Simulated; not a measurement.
# Cu2H2Sr, LDA +U: a self-consistent calculation at fixed positions

Program: an electronic-structure code (development build), plane waves with its own PAW datasets. The cell is a known structure type with other elements put in, at an estimated volume. It was generated, and needn't be a real material.

## Input

Lengths are in Å, energies in eV and positions fractional. Keys for the starting density, mixing and convergence are left out.

```yaml
crystal:
  lattice:
    - [2.11380133, 3.6612079, 0.0]
    - [-2.11380133, 3.6612079, 0.0]
    - [0.0, 0.0, 4.52187586]
  atoms:
    - { symbol: Cu, position: [0.3333, 0.3334, 0.4656], spin: 1.0 }
    - { symbol: Cu, position: [0.6667, 0.6666, 0.5344], spin: 1.0 }
    - { symbol: H, position: [0.3333, 0.3334, 0.1067] }
    - { symbol: H, position: [0.6667, 0.6666, 0.8933] }
    - { symbol: Sr, position: [0.0, 0.0, 0.0] }
kpoints:
  mp_grid: { grid: [5, 5, 4], shift: [0.0, 0.0, 0.5] }
magnetization:
  spin_polarized: true
scf:
  occupations: { method: cold, width: 0.0364 }
hamiltonian:
  pseudopotentials: { kind: paw }
  xc: lda
  hubbard:
    projectors: all-electron-ortho-atomic
    sites: [{ species: Cu, l: d, u: 2.5, j: 0.88 }]
basis:
  ecutwfc: 420
```

## Result

- Free energy: -16586.7975 eV per cell, -3317.3595 eV per atom (its zero depends on the PAW datasets)
- Energy extrapolated to zero smearing: -16586.7971 eV per cell
- Valence electrons: 50
- k-points at the start of the run: 30
- Spin: collinear, with every site's spin moment under 0.01 μB

Electrons near each atom are the smooth valence density's integral over a sphere (radii in Å: Cu 1.40, H 0.66, Sr 1.40). The spheres may overlap, only waves up to 11 Å⁻¹ are summed, and the values aren't ionic charges.

| Atom | Electrons |
|---|---|
| Cu 1 | 18.60 |
| Cu 2 | 18.60 |
| H 3 | 0.65 |
| H 4 | 0.65 |
| Sr 5 | 8.06 |

Long-wave Fourier components of the smooth valence density, as its integral over the cell times exp(-iG·r), in electrons:

| h k l | d, Å | Re | Im |
|---|---|---|---|
| 0 0 1 | 4.522 | -24.6 | 0.00 |
| 0 1 0 | 3.661 | -10.9 | 0.00 |
| 1 0 0 | 3.661 | -10.8 | 0.00 |
| 1 1 0 | 3.661 | -10.8 | 0.00 |
| 0 1 1 | 2.845 | 11.6 | 0.00 |
| 0 1 -1 | 2.845 | 23.7 | 0.00 |
| 1 0 1 | 2.845 | 11.6 | 0.00 |
| 1 0 -1 | 2.845 | 23.7 | 0.00 |
| 1 1 1 | 2.845 | 23.7 | 0.00 |
| 1 1 -1 | 2.845 | 11.6 | 0.00 |
| 0 0 2 | 2.261 | 25.8 | 0.00 |
| 1 -1 0 | 2.114 | 27.3 | 0.00 |
| 1 2 0 | 2.114 | 27.3 | 0.00 |
| 2 1 0 | 2.114 | 27.3 | 0.00 |

This state isn't known to be the ground state.
